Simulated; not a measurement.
# Tl2Mg2O8, PBE: a self-consistent calculation at fixed positions

Program: an electronic-structure code (development build), plane waves with its own PAW datasets. The cell is a slab in vacuum. It was generated, and needn't be a real material.

## Input

Lengths are in Å, energies in eV and positions fractional. Keys for the starting density, mixing and convergence are left out.

```yaml
crystal:
  lattice:
    - [6.122442, 0.0, 0.0]
    - [-1.556014, -5.213306, 0.0]
    - [0.0, 0.0, 14.012669]
  atoms:
    - { symbol: Tl, position: [0.738994, 0.817748, 0.264015] }
    - { symbol: Tl, position: [0.592665, 0.27129, 0.101011] }
    - { symbol: Mg, position: [0.028779, 0.006616, 0.026405] }
    - { symbol: Mg, position: [0.173783, 0.550152, 0.183765] }
    - { symbol: O, position: [0.716372, 0.972924, 0.03267] }
    - { symbol: O, position: [0.393527, 0.566216, 0.085529] }
    - { symbol: O, position: [0.336973, 0.035687, 0.028048] }
    - { symbol: O, position: [0.954913, 0.554576, 0.283873] }
    - { symbol: O, position: [0.013169, 0.222682, 0.134436] }
    - { symbol: O, position: [0.350905, 0.395061, 0.252193] }
    - { symbol: O, position: [0.338653, 0.899226, 0.223407] }
    - { symbol: O, position: [0.979649, 0.711747, 0.109739] }
kpoints:
  mp_grid: { grid: [3, 4, 1], shift: [0.0, 0.0, 0.0] }
magnetization:
  spin_polarized: false
scf:
  occupations: { method: fermi_dirac }
  lower_state_search: "off"
hamiltonian:
  pseudopotentials: { kind: paw }
  xc: pbe
basis:
  ecutwfc: 420
```

## Result

- Free energy: -31254.4999 eV per cell, -2604.5417 eV per atom (its zero depends on the PAW datasets)
- Energy extrapolated to zero smearing: -31254.1793 eV per cell
- Valence electrons: 94
- k-points at the start of the run: 7
- Spin: not polarised

Electrons near each atom are the smooth valence density's integral over a sphere (radii in Å: Tl 1.40, Mg 1.40, O 0.95). The spheres may overlap, only waves up to 11 Å⁻¹ are summed, and the values aren't ionic charges.

| Atom | Electrons |
|---|---|
| Tl 1 | 11.01 |
| Tl 2 | 11.25 |
| Mg 3 | 10.21 |
| Mg 4 | 10.90 |
| O 5 | 5.42 |
| O 6 | 5.35 |
| O 7 | 5.54 |
| O 8 | 5.39 |
| O 9 | 5.46 |
| O 10 | 5.34 |
| O 11 | 5.29 |
| O 12 | 5.46 |

Long-wave Fourier components of the smooth valence density, as its integral over the cell times exp(-iG·r), in electrons:

| h k l | d, Å | Re | Im |
|---|---|---|---|
| 0 0 1 | 14.013 | 47.4 | -61.6 |
| 0 0 2 | 7.006 | -7.83 | -38.5 |
| 1 0 0 | 5.867 | 4.75 | -3.43 |
| 1 0 1 | 5.412 | -1.16 | -7.18 |
| 1 0 -1 | 5.412 | 4.41 | -0.95 |
| 0 1 0 | 5.213 | 3.41 | 5.09 |
| 0 1 1 | 4.886 | 18.9 | 2.88 |
| 0 1 -1 | 4.886 | 3.85 | -13.8 |
| 0 0 3 | 4.671 | 1.48 | -5.87 |
| 1 -1 0 | 4.606 | 3.47 | 1.74 |
| 1 0 2 | 4.498 | -7.40 | 1.32 |
| 1 0 -2 | 4.498 | 5.87 | 2.86 |
| 1 -1 1 | 4.375 | 6.27 | -1.23 |
| 1 -1 -1 | 4.375 | -1.63 | -2.58 |

This state isn't known to be the ground state.
